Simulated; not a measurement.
# Br8H2, r2SCAN: a self-consistent calculation at fixed positions

Program: an electronic-structure code (development build), plane waves with its own PAW datasets. The cell is disordered. It was generated, and needn't be a real material.

## Input

Lengths are in Å, energies in eV and positions fractional. Keys for the starting density, mixing and convergence are left out.

```yaml
crystal:
  lattice:
    - [6.955697, -0.045403, 0.689965]
    - [0.808013, 7.159726, -1.319688]
    - [0.703105, 0.294386, 5.904566]
  atoms:
    - { symbol: Br, position: [0.285053, 0.11614, 0.782129] }
    - { symbol: Br, position: [0.996566, 0.544986, 0.470741] }
    - { symbol: Br, position: [0.726811, 0.552695, 0.99963] }
    - { symbol: Br, position: [0.483184, 0.271403, 0.296264] }
    - { symbol: Br, position: [0.670529, 0.883069, 0.432786] }
    - { symbol: Br, position: [0.067476, 0.092296, 0.325993] }
    - { symbol: Br, position: [0.208839, 0.566951, 0.919384] }
    - { symbol: Br, position: [0.859136, 0.955061, 0.894241] }
    - { symbol: H, position: [0.354114, 0.863265, 0.055344] }
    - { symbol: H, position: [0.758495, 0.248133, 0.723452] }
kpoints:
  mp_grid: { grid: [3, 3, 3], shift: [0.5, 0.0, 0.0] }
magnetization:
  spin_polarized: false
scf:
  occupations: { method: fermi_dirac, width: 0.0169 }
  lower_state_search: "off"
hamiltonian:
  pseudopotentials: { kind: paw }
  xc: r2scan
basis:
  ecutwfc: 500
```

## Result

- Free energy: -22365.5346 eV per cell, -2236.5535 eV per atom (its zero depends on the PAW datasets)
- Energy extrapolated to zero smearing: -22365.5266 eV per cell
- Valence electrons: 58
- k-points at the start of the run: 14
- Spin: not polarised

Electrons near each atom are the smooth valence density's integral over a sphere (radii in Å: Br 1.40, H 0.66). The spheres may overlap, only waves up to 11 Å⁻¹ are summed, and the values aren't ionic charges.

| Atom | Electrons |
|---|---|
| Br 1 | 5.76 |
| Br 2 | 5.75 |
| Br 3 | 5.75 |
| Br 4 | 5.77 |
| Br 5 | 5.75 |
| Br 6 | 5.76 |
| Br 7 | 5.76 |
| Br 8 | 5.76 |
| H 9 | 0.35 |
| H 10 | 0.35 |

Long-wave Fourier components of the smooth valence density, as its integral over the cell times exp(-iG·r), in electrons:

| h k l | d, Å | Re | Im |
|---|---|---|---|
| 0 1 0 | 7.227 | 2.49 | -1.66 |
| 1 0 0 | 6.782 | 5.14 | 1.30 |
| 0 0 1 | 5.757 | 1.81 | -1.40 |
| 1 1 0 | 5.254 | -8.22 | 4.90 |
| 1 0 1 | 4.984 | 2.14 | 1.55 |
| 0 1 -1 | 4.844 | -0.79 | 2.09 |
| 1 -1 0 | 4.685 | 6.41 | -2.69 |
| 0 1 1 | 4.225 | -6.47 | 2.79 |
| 1 -1 1 | 4.175 | 1.72 | -3.26 |
| 1 1 1 | 4.034 | 6.43 | -1.53 |
| 1 0 -1 | 3.966 | -3.69 | -2.77 |
| 1 1 -1 | 3.744 | 6.82 | 0.65 |
| 0 2 0 | 3.613 | 9.66 | -6.87 |
| 2 0 0 | 3.391 | -3.49 | -1.83 |

This state isn't known to be the ground state.
